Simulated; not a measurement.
# Ba2ZnN2, PBE: a self-consistent calculation at fixed positions

Program: an electronic-structure code (development build), plane waves with its own PAW datasets. The cell is strained, with displaced atoms. It was generated, and needn't be a real material.

## Input

Lengths are in Å, energies in eV and positions fractional. Keys for the starting density, mixing and convergence are left out.

```yaml
crystal:
  lattice:
    - [-0.010197, 4.171233, -0.006142]
    - [4.148116, -0.010197, -0.006037]
    - [2.07845, 2.090174, -6.539051]
  atoms:
    - { symbol: Ba, position: [0.329496, 0.345412, 0.311026] }
    - { symbol: Ba, position: [0.669001, 0.598511, 0.694985] }
    - { symbol: Zn, position: [0.966034, 0.957466, 0.00387] }
    - { symbol: "N", position: [0.135261, 0.166337, 0.700335] }
    - { symbol: "N", position: [0.809909, 0.874389, 0.29104] }
kpoints:
  mp_grid: { grid: [5, 5, 3], shift: [0.5, 0.5, 0.5] }
magnetization:
  spin_polarized: false
scf:
  occupations: { method: methfessel_paxton, width: 0.1241 }
  lower_state_search: "off"
hamiltonian:
  pseudopotentials: { kind: paw }
  xc: pbe
basis:
  ecutwfc: 420
```

## Result

- Free energy: -15988.0187 eV per cell, -3197.6037 eV per atom (its zero depends on the PAW datasets)
- Energy extrapolated to zero smearing: -15988.0189 eV per cell
- Valence electrons: 42
- k-points at the start of the run: 38
- Spin: not polarised

Electrons near each atom are the smooth valence density's integral over a sphere (radii in Å: Ba 1.40, Zn 1.40, N 1.02). The spheres may overlap, only waves up to 11 Å⁻¹ are summed, and the values aren't ionic charges.

| Atom | Electrons |
|---|---|
| Ba 1 | 7.43 |
| Ba 2 | 7.43 |
| Zn 3 | 11.60 |
| N 4 | 4.67 |
| N 5 | 4.68 |

Long-wave Fourier components of the smooth valence density, as its integral over the cell times exp(-iG·r), in electrons:

| h k l | d, Å | Re | Im |
|---|---|---|---|
| 0 0 1 | 6.533 | 2.67 | -0.23 |
| 1 0 1 | 3.977 | 8.29 | 3.04 |
| 1 0 0 | 3.970 | 8.69 | 2.75 |
| 0 1 1 | 3.957 | 9.98 | 1.13 |
| 0 1 0 | 3.950 | 7.21 | 0.59 |
| 0 0 2 | 3.267 | -3.85 | -0.58 |
| 1 0 2 | 3.017 | 8.71 | -0.24 |
| 0 1 2 | 3.008 | 8.50 | 3.25 |
| 1 0 -1 | 3.008 | 8.35 | 1.18 |
| 0 1 -1 | 2.999 | 7.78 | 4.63 |
| 1 -1 0 | 2.949 | 21.1 | 0.51 |
| 1 1 1 | 2.934 | 20.7 | 5.21 |
| 1 -1 1 | 2.688 | 6.23 | -0.89 |
| 1 -1 -1 | 2.688 | 2.33 | -0.38 |

This state isn't known to be the ground state.
